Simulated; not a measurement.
# Au3RbAs2, PBE: a self-consistent calculation at fixed positions

Program: an electronic-structure code (development build), plane waves with its own PAW datasets. The cell is a known structure type with other elements put in, at an estimated volume. It was generated, and needn't be a real material.

## Input

Lengths are in Å, energies in eV and positions fractional. Keys for the starting density, mixing and convergence are left out.

```yaml
crystal:
  lattice:
    - [5.922052, 0.0, 0.0]
    - [-2.961026, 5.12865, 0.0]
    - [0.0, 0.0, 5.061649]
  atoms:
    - { symbol: Au, position: [0.5, 0.0, 0.0] }
    - { symbol: Au, position: [0.0, 0.5, 0.0] }
    - { symbol: Au, position: [0.5, 0.5, 0.0] }
    - { symbol: Rb, position: [0.0, 0.0, 0.5] }
    - { symbol: As, position: [0.6667, 0.3333, 0.325] }
    - { symbol: As, position: [0.3333, 0.6667, 0.675] }
kpoints:
  mp_grid: { grid: [4, 4, 4], shift: [0.0, 0.0, 0.5] }
magnetization:
  spin_polarized: false
scf:
  occupations: { method: fermi_dirac }
  lower_state_search: "off"
hamiltonian:
  pseudopotentials: { kind: paw }
  xc: pbe
basis:
  ecutwfc: 420
```

## Result

- Free energy: -52427.4233 eV per cell, -8737.9039 eV per atom (its zero depends on the PAW datasets)
- Energy extrapolated to zero smearing: -52427.3483 eV per cell
- Valence electrons: 96
- k-points at the start of the run: 20
- Spin: not polarised

Electrons near each atom are the smooth valence density's integral over a sphere (radii in Å: Au 1.40, Rb 1.40, As 1.40). The spheres may overlap, only waves up to 11 Å⁻¹ are summed, and the values aren't ionic charges.

| Atom | Electrons |
|---|---|
| Au 1 | 17.99 |
| Au 2 | 17.99 |
| Au 3 | 17.99 |
| Rb 4 | 7.45 |
| As 5 | 14.38 |
| As 6 | 14.38 |

Long-wave Fourier components of the smooth valence density, as its integral over the cell times exp(-iG·r), in electrons:

| h k l | d, Å | Re | Im |
|---|---|---|---|
| 0 1 0 | 5.129 | -22.2 | 0.00 |
| 1 0 0 | 5.129 | -22.2 | 0.00 |
| 1 -1 0 | 5.129 | -22.2 | 0.00 |
| 0 0 1 | 5.062 | 29.3 | 0.00 |
| 0 1 1 | 3.603 | -30.6 | 0.00 |
| 0 1 -1 | 3.603 | 3.76 | 0.00 |
| 1 0 1 | 3.603 | 3.76 | 0.00 |
| 1 0 -1 | 3.603 | -30.6 | 0.00 |
| 1 -1 1 | 3.603 | -30.6 | 0.00 |
| 1 -1 -1 | 3.603 | 3.76 | 0.00 |
| 1 1 0 | 2.961 | 12.4 | 0.00 |
| 1 -2 0 | 2.961 | 12.4 | 0.00 |
| 2 -1 0 | 2.961 | 12.4 | 0.00 |
| 0 2 0 | 2.564 | 24.3 | 0.00 |

This state isn't known to be the ground state.
